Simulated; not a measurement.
# IrLiGa2, a composed functional: a self-consistent calculation at fixed positions

Program: an electronic-structure code (development build), plane waves with its own PAW datasets. The cell matches entry 1527263 of the Crystallography Open Database, at 1.015 times its volume per atom.

## Input

Lengths are in Å, energies in eV and positions fractional. Keys for the starting density, mixing and convergence are left out.

```yaml
crystal:
  lattice:
    - [0.0, 3.016945, 3.016945]
    - [3.016945, 0.0, 3.016945]
    - [3.016945, 3.016945, 0.0]
  atoms:
    - { symbol: Ir, position: [0.0, 0.0, 0.0] }
    - { symbol: Li, position: [0.5, 0.5, 0.5] }
    - { symbol: Ga, position: [0.25, 0.25, 0.25] }
    - { symbol: Ga, position: [0.75, 0.75, 0.75] }
kpoints:
  mp_grid: { grid: [3, 3, 3], shift: [0, 0, 0] }
magnetization:
  spin_polarized: false
scf:
  occupations: { method: fermi_dirac }
hamiltonian:
  pseudopotentials: { kind: paw }
  xc:
    exchange: pbe
    correlation: pbe
    exx: { coeff: 0.141, omega: 0.288 }
basis:
  ecutwfc: 420
```

## Result

The hybrid ran on the mesh above. Its free energy and density were then corrected to a 5×5×5 mesh, by adding the change that a PBE run showed between the two meshes.

- Free energy: -19709.5573 eV per cell, -4927.3893 eV per atom (its zero depends on the PAW datasets)
- Valence electrons: 46
- k-points at the start of the run: 4
- Spin: not polarised

Electrons near each atom are the smooth valence density's integral over a sphere (radii in Å: Ir 1.40, Li 1.40, Ga 1.40). The spheres may overlap, only waves up to 11 Å⁻¹ are summed, and the values aren't ionic charges.

| Atom | Electrons |
|---|---|
| Ir 1 | 16.27 |
| Li 2 | 3.22 |
| Ga 3 | 12.25 |
| Ga 4 | 12.25 |

Long-wave Fourier components of the smooth valence density, as the integral over the cell of the density times exp(-iG·r), in electrons:

| h k l | d, Å | Re | Im |
|---|---|---|---|
| 1 1 1 | 3.484 | 9.37 | 0.00 |
| 0 0 1 | 3.484 | 9.37 | 0.00 |
| 0 1 0 | 3.484 | 9.37 | 0.00 |
| 1 0 0 | 3.484 | 9.37 | 0.00 |
| 0 1 1 | 3.017 | -6.26 | 0.00 |
| 1 0 1 | 3.017 | -6.26 | 0.00 |
| 1 1 0 | 3.017 | -6.26 | 0.00 |
| 1 2 1 | 2.133 | 22.4 | 0.00 |
| 2 1 1 | 2.133 | 22.4 | 0.00 |
| 0 1 -1 | 2.133 | 22.4 | 0.00 |
| 1 0 -1 | 2.133 | 22.4 | 0.00 |
| 1 1 2 | 2.133 | 22.4 | 0.00 |
| 1 -1 0 | 2.133 | 22.4 | 0.00 |
| 1 2 2 | 1.819 | 3.24 | 0.00 |

This state isn't known to be the ground state.
